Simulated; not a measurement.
# Nb2O6Li2, a composed functional: a self-consistent calculation at fixed positions

Program: an electronic-structure code (development build), plane waves with its own PAW datasets. The cell is strained, with displaced atoms. It was generated, and needn't be a real material.

## Input

Lengths are in Å, energies in eV and positions fractional. Keys for the starting density, mixing and convergence are left out.

```yaml
crystal:
  lattice:
    - [2.818781, 4.64161, 0.039657]
    - [-2.547748, 4.485129, -0.01126]
    - [-0.044635, -3.027528, 4.472895]
  atoms:
    - { symbol: Nb, position: [0.970932, 0.964192, 0.907487] }
    - { symbol: Nb, position: [0.46196, 0.472794, 0.401632] }
    - { symbol: O, position: [0.850637, 0.594372, 0.706884] }
    - { symbol: O, position: [0.236026, 0.860141, 0.710654] }
    - { symbol: O, position: [0.618176, 0.233429, 0.701984] }
    - { symbol: O, position: [0.748974, 0.09823, 0.202718] }
    - { symbol: O, position: [0.113901, 0.351461, 0.207746] }
    - { symbol: O, position: [0.355611, 0.747664, 0.210978] }
    - { symbol: Li, position: [0.691094, 0.683714, 0.076718] }
    - { symbol: Li, position: [0.193907, 0.184112, 0.566983] }
kpoints:
  mp_grid: { grid: [4, 4, 4], shift: [0.0, 0.0, 0.5] }
magnetization:
  spin_polarized: false
scf:
  occupations: { method: gaussian, width: 0.0328 }
hamiltonian:
  pseudopotentials: { kind: paw }
  xc:
    exchange: { pbe: { weight: 1.0, kappa: 1.207, mu: 0.273 } }
    correlation: { pbesol: 1.0 }
basis:
  ecutwfc: 420
```

## Result

- Free energy: -13072.0266 eV per cell, -1307.2027 eV per atom (its zero depends on the PAW datasets)
- Energy extrapolated to zero smearing: -13072.0266 eV per cell
- Valence electrons: 68
- k-points at the start of the run: 32
- Spin: not polarised

Electrons near each atom are the smooth valence density's integral over a sphere (radii in Å: Nb 1.40, O 0.95, Li 1.40). The spheres may overlap, only waves up to 11 Å⁻¹ are summed, and the values aren't ionic charges.

| Atom | Electrons |
|---|---|
| Nb 1 | 11.91 |
| Nb 2 | 11.90 |
| O 3 | 5.76 |
| O 4 | 5.77 |
| O 5 | 5.77 |
| O 6 | 5.75 |
| O 7 | 5.78 |
| O 8 | 5.81 |
| Li 9 | 3.05 |
| Li 10 | 3.06 |

Long-wave Fourier components of the smooth valence density, as its integral over the cell times exp(-iG·r), in electrons:

| h k l | d, Å | Re | Im |
|---|---|---|---|
| 1 0 0 | 4.501 | 0.49 | -0.24 |
| 0 0 1 | 4.482 | 0.06 | -0.40 |
| 1 1 -1 | 4.309 | -0.45 | -0.04 |
| 0 1 0 | 4.255 | 0.56 | 0.19 |
| 1 0 -1 | 3.839 | 17.2 | -3.71 |
| 1 1 0 | 3.782 | 16.3 | 3.04 |
| 0 1 -1 | 3.766 | 15.8 | -3.19 |
| 1 0 1 | 2.769 | 5.07 | 10.6 |
| 2 1 -1 | 2.712 | 2.89 | -0.25 |
| 1 1 -2 | 2.698 | 5.10 | -9.30 |
| 1 -1 0 | 2.679 | 3.41 | 0.28 |
| 0 1 1 | 2.677 | 5.78 | 9.99 |
| 1 2 -1 | 2.579 | 3.65 | -0.24 |
| 2 1 0 | 2.336 | -16.2 | -4.69 |

This state isn't known to be the ground state.
